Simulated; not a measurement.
# CrO2Li, LDA with spin-orbit coupling: a self-consistent calculation at fixed positions

Program: an electronic-structure code (development build), plane waves with its own PAW datasets. The cell is a crystal's, with a point defect. It was generated, and needn't be a real material.

## Input

Lengths are in Å, energies in eV and positions fractional. Keys for the starting density, mixing and convergence are left out.

```yaml
crystal:
  lattice:
    - [2.877428, 0.033416, -0.020342]
    - [-1.409775, 2.471074, 0.030417]
    - [-0.053023, -1.619752, 4.835682]
  atoms:
    - { symbol: Cr, position: [0.201851, 0.475748, 0.726422], spin: 3, spin_axis: [0.99991, 0.01161, -0.00707] }
    - { symbol: O, position: [0.741005, 0.489669, 0.261368] }
    - { symbol: Li, position: [0.0239, 0.014664, 0.006312] }
    - { symbol: O, position: [0.491436, 0.013735, 0.489422] }
kpoints:
  mp_grid: { grid: [7, 7, 4], shift: [0.5, 0.0, 0.0] }
magnetization:
  noncollinear: true
  spin_orbit: true
scf:
  occupations: { method: gaussian, width: 0.2559 }
hamiltonian:
  pseudopotentials: { kind: paw_fr }
  xc: lda
basis:
  ecutwfc: 420
```

## Result

- Free energy: -4628.3883 eV per cell, -1157.0971 eV per atom (its zero depends on the PAW datasets)
- Energy extrapolated to zero smearing: -4628.3348 eV per cell
- Valence electrons: 29
- k-points at the start of the run: 196
- Spin: spinor wavefunctions
- Total spin moment of the cell: about (2.0, 0.0, 0.0) μB

Electrons near each atom are the smooth valence density's integral over a sphere (radii in Å: Cr 1.40, O 0.95, Li 1.40). The spheres may overlap, only waves up to 11 Å⁻¹ are summed, and the values aren't ionic charges. The spin moments are the program's own, under a smooth weight round each atom that overlaps its neighbours', so an atom can show some of a neighbour's spin and they needn't add up to the total.

| Atom | Electrons | Spin moment (x, y, z), μB |
|---|---|---|
| Cr 1 | 13.76 | 1.61, 0.02, -0.01 |
| O 2 | 5.39 | 0.24, 0.00, 0.00 |
| Li 3 | 4.09 | 0.19, 0.00, 0.00 |
| O 4 | 5.51 | 0.18, 0.00, 0.00 |

Long-wave Fourier components of the smooth valence density, as the integral over the cell of the density times exp(-iG·r), in electrons:

| h k l | d, Å | Re | Im |
|---|---|---|---|
| 0 0 1 | 4.848 | -4.96 | 5.78 |
| 1 0 0 | 2.477 | 0.18 | -4.44 |
| 0 1 -1 | 2.445 | -1.50 | 4.74 |
| 1 -1 0 | 2.439 | -3.15 | 3.60 |
| 0 0 2 | 2.424 | -6.13 | -1.58 |
| 1 0 -1 | 2.381 | -6.08 | -1.87 |
| 0 1 0 | 2.365 | -6.06 | -1.92 |
| 1 -1 1 | 2.321 | -5.74 | -1.45 |
| 1 0 1 | 2.065 | 13.7 | 3.06 |
| 1 -1 -1 | 2.060 | 14.4 | 0.35 |
| 0 1 -2 | 2.037 | 14.1 | -1.07 |
| 1 0 -2 | 1.907 | -0.82 | 3.70 |
| 0 1 1 | 1.906 | 0.58 | -3.41 |
| 1 -1 2 | 1.862 | 1.89 | -3.79 |

This state isn't known to be the ground state.
